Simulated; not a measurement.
# Ga4Ba, PBE: a self-consistent calculation at fixed positions

Program: an electronic-structure code (development build), plane waves with its own PAW datasets. The cell is strained, with displaced atoms. It was generated, and needn't be a real material.

## Input

Lengths are in Å, energies in eV and positions fractional. Keys for the starting density, mixing and convergence are left out.

```yaml
crystal:
  lattice:
    - [-0.020132, 4.571722, -0.036017]
    - [4.649267, -0.020132, 0.065064]
    - [2.237447, 2.318486, -5.359163]
  atoms:
    - { symbol: Ga, position: [0.775394, 0.224197, 0.507662] }
    - { symbol: Ga, position: [0.213757, 0.680969, 0.515426] }
    - { symbol: Ga, position: [0.341076, 0.317119, 0.2918] }
    - { symbol: Ga, position: [0.634958, 0.633749, 0.745469] }
    - { symbol: Ba, position: [0.062055, 0.042406, 0.979458] }
kpoints:
  mp_grid: { grid: [4, 4, 4], shift: [0.0, 0.5, 0.5] }
magnetization:
  spin_polarized: false
scf:
  occupations: { method: fermi_dirac }
  lower_state_search: "off"
hamiltonian:
  pseudopotentials: { kind: paw }
  xc: pbe
basis:
  ecutwfc: 420
```

## Result

- Free energy: -21083.1357 eV per cell, -4216.6271 eV per atom (its zero depends on the PAW datasets)
- Energy extrapolated to zero smearing: -21083.1009 eV per cell
- Valence electrons: 62
- k-points at the start of the run: 32
- Spin: not polarised

Electrons near each atom are the smooth valence density's integral over a sphere (radii in Å: Ga 1.40, Ba 1.40). The spheres may overlap, only waves up to 11 Å⁻¹ are summed, and the values aren't ionic charges.

| Atom | Electrons |
|---|---|
| Ga 1 | 12.09 |
| Ga 2 | 12.07 |
| Ga 3 | 12.11 |
| Ga 4 | 12.06 |
| Ba 5 | 7.42 |

Long-wave Fourier components of the smooth valence density, as the integral over the cell of the density times exp(-iG·r), in electrons:

| h k l | d, Å | Re | Im |
|---|---|---|---|
| 0 0 1 | 5.372 | -19.2 | 2.93 |
| 0 1 0 | 4.310 | -8.84 | -4.17 |
| 1 0 1 | 4.230 | -13.1 | -0.67 |
| 0 1 1 | 4.222 | -8.18 | -0.84 |
| 1 0 0 | 4.183 | -3.65 | -2.93 |
| 1 -1 0 | 3.273 | 4.44 | 3.00 |
| 1 1 1 | 3.245 | 4.26 | -4.52 |
| 0 1 -1 | 2.876 | 21.1 | 4.17 |
| 1 0 2 | 2.841 | 19.6 | -2.91 |
| 1 -1 1 | 2.834 | 15.9 | -5.08 |
| 0 1 2 | 2.799 | 14.7 | -1.32 |
| 1 0 -1 | 2.798 | 13.8 | 1.08 |
| 1 1 0 | 2.788 | 12.1 | 2.25 |
| 1 1 2 | 2.767 | 20.0 | 2.01 |

This state isn't known to be the ground state.
